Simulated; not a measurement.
# P2Nb8Co2, a composed functional: a self-consistent calculation at fixed positions

Program: an electronic-structure code (development build), plane waves with its own PAW datasets. The cell is a crystal's, with a point defect. It was generated, and needn't be a real material.

## Input

Lengths are in Å, energies in eV and positions fractional. Keys for the starting density, mixing and convergence are left out.

```yaml
crystal:
  lattice:
    - [5.970107, 0.02205, 0.102249]
    - [0.02205, 6.226152, 0.069973]
    - [0.083498, 0.05714, 5.156936]
  atoms:
    - { symbol: P, position: [0.508318, 0.497791, 0.25011] }
    - { symbol: P, position: [0.501198, 0.508395, 0.771877] }
    - { symbol: Nb, position: [0.006117, 0.994253, 0.250793] }
    - { symbol: Co, position: [0.001515, 0.004891, 0.75014] }
    - { symbol: Co, position: [0.194939, 0.674491, 0.986556] }
    - { symbol: Nb, position: [0.324907, 0.167683, 0.00553] }
    - { symbol: Nb, position: [0.821052, 0.326664, 0.984876] }
    - { symbol: Nb, position: [0.669089, 0.840136, 0.969349] }
    - { symbol: Nb, position: [0.166166, 0.333337, 0.489054] }
    - { symbol: Nb, position: [0.327922, 0.841944, 0.499421] }
    - { symbol: Nb, position: [0.849793, 0.632307, 0.507145] }
    - { symbol: Nb, position: [0.67437, 0.177487, 0.525471] }
kpoints:
  mp_grid: { grid: [3, 3, 4], shift: [0.0, 0.0, 0.5] }
magnetization:
  spin_polarized: false
scf:
  occupations: { method: fermi_dirac }
  lower_state_search: "off"
hamiltonian:
  pseudopotentials: { kind: paw }
  xc: { exchange: b88, correlation: pbe }
basis:
  ecutwfc: 420
```

## Result

- Free energy: -48323.2071 eV per cell, -4026.9339 eV per atom (its zero depends on the PAW datasets)
- Energy extrapolated to zero smearing: -48322.9991 eV per cell
- Valence electrons: 148
- k-points at the start of the run: 18
- Spin: not polarised

Electrons near each atom are the smooth valence density's integral over a sphere (radii in Å: P 1.39, Nb 1.40, Co 1.39). The spheres may overlap, only waves up to 11 Å⁻¹ are summed, and the values aren't ionic charges.

| Atom | Electrons |
|---|---|
| P 1 | 5.06 |
| P 2 | 5.19 |
| Nb 3 | 12.15 |
| Co 4 | 17.39 |
| Co 5 | 16.61 |
| Nb 6 | 11.56 |
| Nb 7 | 11.56 |
| Nb 8 | 11.46 |
| Nb 9 | 11.55 |
| Nb 10 | 11.45 |
| Nb 11 | 11.47 |
| Nb 12 | 11.55 |

Long-wave Fourier components of the smooth valence density, as its integral over the cell times exp(-iG·r), in electrons:

| h k l | d, Å | Re | Im |
|---|---|---|---|
| 0 1 0 | 6.225 | 16.0 | 1.93 |
| 1 0 0 | 5.968 | 20.5 | -5.98 |
| 0 0 1 | 5.154 | 5.29 | 10.2 |
| 1 1 0 | 4.322 | 18.4 | 0.63 |
| 1 -1 0 | 4.293 | 3.67 | -0.55 |
| 0 1 1 | 4.014 | -1.22 | 11.9 |
| 1 0 1 | 3.966 | -5.13 | -0.44 |
| 0 1 -1 | 3.927 | 0.73 | 0.20 |
| 1 0 -1 | 3.838 | 2.11 | -10.1 |
| 1 1 1 | 3.378 | 5.05 | 11.7 |
| 1 -1 1 | 3.313 | -4.91 | 6.27 |
| 1 -1 -1 | 3.285 | -1.16 | 0.28 |
| 1 1 -1 | 3.249 | 6.52 | -1.29 |
| 0 2 0 | 3.112 | -5.79 | -4.84 |

This state isn't known to be the ground state.
